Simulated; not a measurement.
# Na2C, r2SCAN: a self-consistent calculation at fixed positions

Program: an electronic-structure code (development build), plane waves with its own PAW datasets. The cell is a known structure type with other elements put in, at an estimated volume. It was generated, and needn't be a real material.

## Input

Lengths are in Å, energies in eV and positions fractional. Keys for the starting density, mixing and convergence are left out.

```yaml
crystal:
  lattice:
    - [0.0, 2.847697, 2.847697]
    - [2.847697, 0.0, 2.847697]
    - [2.847697, 2.847697, 0.0]
  atoms:
    - { symbol: Na, position: [0.25, 0.25, 0.25] }
    - { symbol: Na, position: [0.75, 0.75, 0.75] }
    - { symbol: C, position: [0.0, 0.0, 0.0] }
kpoints:
  mp_grid: { grid: [6, 6, 6], shift: [0.0, 0.0, 0.0] }
magnetization:
  spin_polarized: false
scf:
  occupations: { method: fermi_dirac }
  lower_state_search: "off"
hamiltonian:
  pseudopotentials: { kind: paw }
  xc: r2scan
basis:
  ecutwfc: 500
```

## Result

- Free energy: -3224.4415 eV per cell, -1074.8138 eV per atom (its zero depends on the PAW datasets)
- Energy extrapolated to zero smearing: -3224.3733 eV per cell
- Valence electrons: 22
- k-points at the start of the run: 16
- Spin: not polarised

Electrons near each atom are the smooth valence density's integral over a sphere (radii in Å: Na 1.40, C 1.06). The spheres may overlap, only waves up to 11 Å⁻¹ are summed, and the values aren't ionic charges.

| Atom | Electrons |
|---|---|
| Na 1 | 8.55 |
| Na 2 | 8.55 |
| C 3 | 3.35 |

Long-wave Fourier components of the smooth valence density, as its integral over the cell times exp(-iG·r), in electrons:

| h k l | d, Å | Re | Im |
|---|---|---|---|
| 0 0 1 | 3.288 | 2.63 | 0.00 |
| 0 1 0 | 3.288 | 2.63 | 0.00 |
| 1 0 0 | 3.288 | 2.63 | 0.00 |
| 1 1 1 | 3.288 | 2.63 | 0.00 |
| 0 1 1 | 2.848 | -10.9 | 0.00 |
| 1 0 1 | 2.848 | -10.9 | 0.00 |
| 1 1 0 | 2.848 | -10.9 | 0.00 |
| 0 1 -1 | 2.014 | 11.8 | 0.00 |
| 1 0 -1 | 2.014 | 11.8 | 0.00 |
| 1 1 2 | 2.014 | 11.8 | 0.00 |
| 1 2 1 | 2.014 | 11.8 | 0.00 |
| 1 -1 0 | 2.014 | 11.8 | 0.00 |
| 2 1 1 | 2.014 | 11.8 | 0.00 |
| 0 1 2 | 1.717 | 0.66 | 0.00 |

This state isn't known to be the ground state.
